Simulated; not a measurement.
# BaIr2Ge2, HSE06: a self-consistent calculation at fixed positions

Program: an electronic-structure code (development build), plane waves with its own PAW datasets. The cell is a known structure type with other elements put in, at an estimated volume. It was generated, and needn't be a real material.

## Input

Lengths are in Å, energies in eV and positions fractional. Keys for the starting density, mixing and convergence are left out.

```yaml
crystal:
  lattice:
    - [0.0, 4.403632, 0.0]
    - [4.403632, 0.0, 0.0]
    - [2.201816, 2.201816, -5.808013]
  atoms:
    - { symbol: Ba, position: [0.0, 0.0, 0.0] }
    - { symbol: Ir, position: [0.75, 0.25, 0.5] }
    - { symbol: Ir, position: [0.25, 0.75, 0.5] }
    - { symbol: Ge, position: [0.33842, 0.33842, 0.32316] }
    - { symbol: Ge, position: [0.66158, 0.66158, 0.67684] }
kpoints:
  mp_grid: { grid: [3, 3, 2], shift: [0, 0, 0] }
magnetization:
  spin_polarized: false
scf:
  occupations: { method: gaussian, width: 0.0403 }
hamiltonian:
  pseudopotentials: { kind: paw }
  xc: hse06
basis:
  ecutwfc: 420
```

## Result

The hybrid ran on the mesh above. Its free energy and density were then corrected to a 5×5×3 mesh, by adding the change that a PBE run showed between the two meshes.

- Free energy: -38422.8860 eV per cell, -7684.5772 eV per atom (its zero depends on the PAW datasets)
- Valence electrons: 72
- k-points at the start of the run: 8
- Spin: not polarised

Electrons near each atom are the smooth valence density's integral over a sphere (radii in Å: Ba 1.40, Ir 1.40, Ge 1.40). The spheres may overlap, only waves up to 11 Å⁻¹ are summed, and the values aren't ionic charges.

| Atom | Electrons |
|---|---|
| Ba 1 | 7.37 |
| Ir 2 | 16.11 |
| Ir 3 | 16.11 |
| Ge 4 | 13.39 |
| Ge 5 | 13.39 |

Long-wave Fourier components of the smooth valence density, as the integral over the cell of the density times exp(-iG·r), in electrons:

| h k l | d, Å | Re | Im |
|---|---|---|---|
| 0 0 1 | 5.808 | -33.2 | 0.00 |
| 0 1 0 | 4.118 | -6.52 | 0.00 |
| 0 1 1 | 4.118 | -6.52 | 0.00 |
| 1 0 0 | 4.118 | -6.52 | 0.00 |
| 1 0 1 | 4.118 | -6.52 | 0.00 |
| 1 1 1 | 3.114 | 2.67 | 0.00 |
| 1 -1 0 | 3.114 | 2.66 | 0.00 |
| 0 1 2 | 2.908 | 22.0 | 0.00 |
| 0 1 -1 | 2.908 | 22.0 | 0.00 |
| 1 0 2 | 2.908 | 22.0 | 0.00 |
| 1 0 -1 | 2.908 | 22.0 | 0.00 |
| 0 0 2 | 2.904 | 10.6 | 0.00 |
| 1 1 0 | 2.744 | 12.9 | 0.00 |
| 1 1 2 | 2.744 | 13.0 | 0.00 |

This state isn't known to be the ground state.
